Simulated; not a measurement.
# F4Ni2, PBEsol: a self-consistent calculation at fixed positions

Program: an electronic-structure code (development build), plane waves with its own PAW datasets. The cell is strained, with displaced atoms. It was generated, and needn't be a real material.

## Input

Lengths are in Å, energies in eV and positions fractional. Keys for the starting density, mixing and convergence are left out.

```yaml
crystal:
  lattice:
    - [4.567249, 0.013522, -0.010774]
    - [0.013522, 4.598964, -0.000313]
    - [-0.007145, -0.000208, 3.023106]
  atoms:
    - { symbol: F, position: [0.277425, 0.306196, 0.997924] }
    - { symbol: F, position: [0.188117, 0.787665, 0.52505] }
    - { symbol: F, position: [0.728169, 0.69318, 0.981902] }
    - { symbol: F, position: [0.818533, 0.133738, 0.454106] }
    - { symbol: Ni, position: [0.960625, 0.016835, 0.984667] }
    - { symbol: Ni, position: [0.520851, 0.499886, 0.496759] }
kpoints:
  mp_grid: { grid: [4, 4, 6], shift: [0.5, 0.5, 0.5] }
magnetization:
  spin_polarized: false
scf:
  occupations: { method: fermi_dirac, width: 0.032 }
  lower_state_search: "off"
hamiltonian:
  pseudopotentials: { kind: paw }
  xc: pbesol
total_charge: 2
basis:
  ecutwfc: 420
```

## Result

- Free energy: -14821.6019 eV per cell, -2470.2670 eV per atom (its zero depends on the PAW datasets)
- Energy extrapolated to zero smearing: -14821.5938 eV per cell
- Valence electrons: 62
- k-points at the start of the run: 48
- Spin: not polarised

Electrons near each atom are the smooth valence density's integral over a sphere (radii in Å: F 0.96, Ni 1.38). The spheres may overlap, only waves up to 11 Å⁻¹ are summed, and the values aren't ionic charges.

| Atom | Electrons |
|---|---|
| F 1 | 6.50 |
| F 2 | 6.48 |
| F 3 | 6.57 |
| F 4 | 6.73 |
| Ni 5 | 18.57 |
| Ni 6 | 17.05 |

Long-wave Fourier components of the smooth valence density, as its integral over the cell times exp(-iG·r), in electrons:

| h k l | d, Å | Re | Im |
|---|---|---|---|
| 0 1 0 | 4.599 | 1.19 | -0.18 |
| 1 0 0 | 4.567 | 2.69 | 5.58 |
| 1 1 0 | 3.250 | 28.1 | 2.79 |
| 1 -1 0 | 3.231 | 30.4 | 4.56 |
| 0 0 1 | 3.023 | 0.19 | 1.00 |
| 1 0 -1 | 2.526 | 17.4 | 0.57 |
| 0 1 -1 | 2.526 | 18.7 | -2.91 |
| 0 1 1 | 2.526 | 14.6 | -2.01 |
| 1 0 1 | 2.515 | 19.7 | 2.56 |
| 0 2 0 | 2.300 | 11.6 | -4.88 |
| 2 0 0 | 2.284 | 6.72 | 3.06 |
| 1 1 -1 | 2.217 | -16.0 | 1.47 |
| 1 -1 -1 | 2.211 | 11.6 | 2.57 |
| 1 1 1 | 2.210 | -15.4 | 1.15 |

This state isn't known to be the ground state.
